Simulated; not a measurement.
# SnF2N2H4, r2SCAN: a self-consistent calculation at fixed positions

Program: an electronic-structure code (development build), plane waves with its own PAW datasets. The cell is strained, with displaced atoms. It was generated, and needn't be a real material.

## Input

Lengths are in Å, energies in eV and positions fractional. Keys for the starting density, mixing and convergence are left out.

```yaml
crystal:
  lattice:
    - [-0.02181, 3.394214, -0.02514]
    - [5.292283, -1.733001, 0.043857]
    - [1.320125, 0.028386, -4.877939]
  atoms:
    - { symbol: Sn, position: [0.978482, 0.008638, 0.979993] }
    - { symbol: F, position: [0.867868, 0.724141, 0.745523] }
    - { symbol: F, position: [0.119359, 0.241725, 0.2334] }
    - { symbol: "N", position: [0.587448, 0.198355, 0.793023] }
    - { symbol: "N", position: [0.384612, 0.780669, 0.231901] }
    - { symbol: H, position: [0.579791, 0.217125, 0.552967] }
    - { symbol: H, position: [0.40514, 0.794178, 0.43297] }
    - { symbol: H, position: [0.667993, 0.424523, 0.795393] }
    - { symbol: H, position: [0.296319, 0.595396, 0.203973] }
kpoints:
  mp_grid: { grid: [6, 4, 4], shift: [0.5, 0.5, 0.0] }
magnetization:
  spin_polarized: false
scf:
  occupations: { method: fermi_dirac }
  lower_state_search: "off"
hamiltonian:
  pseudopotentials: { kind: paw }
  xc: r2scan
basis:
  ecutwfc: 500
```

## Result

- Free energy: -8494.0744 eV per cell, -943.7860 eV per atom (its zero depends on the PAW datasets)
- Energy extrapolated to zero smearing: -8494.0744 eV per cell
- Valence electrons: 42
- k-points at the start of the run: 48
- Spin: not polarised

Electrons near each atom are the smooth valence density's integral over a sphere (radii in Å: Sn 1.40, F 0.96, N 1.02, H 0.66). The spheres may overlap, only waves up to 11 Å⁻¹ are summed, and the values aren't ionic charges.

| Atom | Electrons |
|---|---|
| Sn 1 | 12.53 |
| F 2 | 6.72 |
| F 3 | 6.76 |
| N 4 | 5.14 |
| N 5 | 5.28 |
| H 6 | 0.68 |
| H 7 | 0.91 |
| H 8 | 0.68 |
| H 9 | 0.94 |

Long-wave Fourier components of the smooth valence density, as its integral over the cell times exp(-iG·r), in electrons:

| h k l | d, Å | Re | Im |
|---|---|---|---|
| 0 1 0 | 5.106 | 11.6 | -0.37 |
| 0 0 1 | 4.885 | 11.9 | 1.08 |
| 0 1 1 | 4.090 | 6.55 | -1.58 |
| 1 -1 0 | 3.237 | 9.30 | 0.89 |
| 1 0 0 | 3.205 | 9.15 | 0.81 |
| 0 1 -1 | 3.150 | 11.5 | -1.87 |
| 1 0 1 | 2.804 | -5.14 | 1.09 |
| 1 -1 -1 | 2.785 | -5.54 | 0.84 |
| 1 -1 1 | 2.619 | 19.1 | 2.28 |
| 1 0 -1 | 2.571 | 18.5 | 0.37 |
| 0 2 0 | 2.553 | -8.32 | -3.55 |
| 0 2 1 | 2.545 | 9.94 | 0.51 |
| 0 1 2 | 2.462 | 7.61 | 1.14 |
| 0 0 2 | 2.443 | -8.36 | 1.25 |

This state isn't known to be the ground state.
